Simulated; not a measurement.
# O4Li4Ti4, PBE +U: a self-consistent calculation at fixed positions

Program: an electronic-structure code (development build), plane waves with its own PAW datasets. The cell is a known structure type with other elements put in, at an estimated volume. It was generated, and needn't be a real material.

## Input

Lengths are in Å, energies in eV and positions fractional. Keys for the starting density, mixing and convergence are left out.

```yaml
crystal:
  lattice:
    - [0.0, 0.0, 4.37968899]
    - [4.15863949, -4.15863949, 2.1898445]
    - [4.15863949, 4.15863949, -2.1898445]
  atoms:
    - { symbol: O, position: [0.0, 0.2917, 0.2917] }
    - { symbol: O, position: [0.2917, 0.7083, 0.2917] }
    - { symbol: O, position: [0.0, 0.7083, 0.7083] }
    - { symbol: O, position: [0.7083, 0.2917, 0.7083] }
    - { symbol: Li, position: [0.1736, 0.3264, 0.6736] }
    - { symbol: Li, position: [0.5, 0.3264, 0.3264] }
    - { symbol: Li, position: [0.8264, 0.6736, 0.3264] }
    - { symbol: Li, position: [0.5, 0.6736, 0.6736] }
    - { symbol: Ti, position: [0.1483, 0.0, 0.2966] }
    - { symbol: Ti, position: [0.1483, 0.7034, 0.0] }
    - { symbol: Ti, position: [0.8517, 0.0, 0.7034] }
    - { symbol: Ti, position: [0.8517, 0.2966, 0.0] }
kpoints:
  mp_grid: { grid: [5, 3, 3], shift: [0.5, 0.0, 0.0] }
magnetization:
  spin_polarized: true
scf:
  occupations: { method: fermi_dirac, width: 0.0493 }
hamiltonian:
  pseudopotentials: { kind: paw }
  xc: pbe
  hubbard:
    projectors: all-electron-ortho-atomic
    sites: [{ species: Ti, l: d, u_eff: 2.39 }]
basis:
  ecutwfc: 420
```

## Result

- Free energy: -13079.9952 eV per cell, -1089.9996 eV per atom (its zero depends on the PAW datasets)
- Energy extrapolated to zero smearing: -13079.9806 eV per cell
- Valence electrons: 84
- k-points at the start of the run: 23 (the crystal's symmetry wasn't imposed)
- Spin: collinear
- Total spin moment of the cell: about 0.0 μB

Electrons near each atom are the smooth valence density's integral over a sphere (radii in Å: O 0.95, Li 1.40, Ti 1.40). The spheres may overlap, only waves up to 11 Å⁻¹ are summed, and the values aren't ionic charges. The spin moments are the program's own, from other spheres that don't overlap.

| Atom | Electrons | Spin moment, μB |
|---|---|---|
| O 1 | 5.97 | 0.00 |
| O 2 | 5.97 | -0.03 |
| O 3 | 5.97 | 0.00 |
| O 4 | 5.97 | 0.03 |
| Li 5 | 2.91 | 0.00 |
| Li 6 | 2.90 | 0.00 |
| Li 7 | 2.91 | 0.00 |
| Li 8 | 2.90 | 0.00 |
| Ti 9 | 12.48 | 0.49 |
| Ti 10 | 12.48 | 0.49 |
| Ti 11 | 12.48 | -0.49 |
| Ti 12 | 12.48 | -0.49 |

Long-wave Fourier components of the smooth valence density, as its integral over the cell times exp(-iG·r), in electrons:

| h k l | d, Å | Re | Im |
|---|---|---|---|
| 0 0 1 | 5.881 | 4.47 | 0.00 |
| 0 1 0 | 5.881 | 4.47 | 0.00 |
| 0 1 1 | 4.159 | -7.27 | 0.00 |
| 0 1 -1 | 4.159 | -7.25 | 0.00 |
| 1 1 -1 | 3.875 | 25.8 | 0.00 |
| 1 0 -1 | 3.875 | 25.8 | 0.00 |
| 1 1 0 | 3.875 | 25.8 | 0.00 |
| 1 0 0 | 3.875 | 25.8 | 0.00 |
| 0 0 2 | 2.941 | -16.7 | 0.00 |
| 0 2 0 | 2.941 | -16.7 | 0.00 |
| 1 1 -2 | 2.835 | -10.7 | 0.00 |
| 1 2 -1 | 2.835 | -10.7 | 0.00 |
| 1 0 -2 | 2.835 | -10.7 | 0.00 |
| 1 2 0 | 2.835 | -10.7 | 0.00 |

This state isn't known to be the ground state.
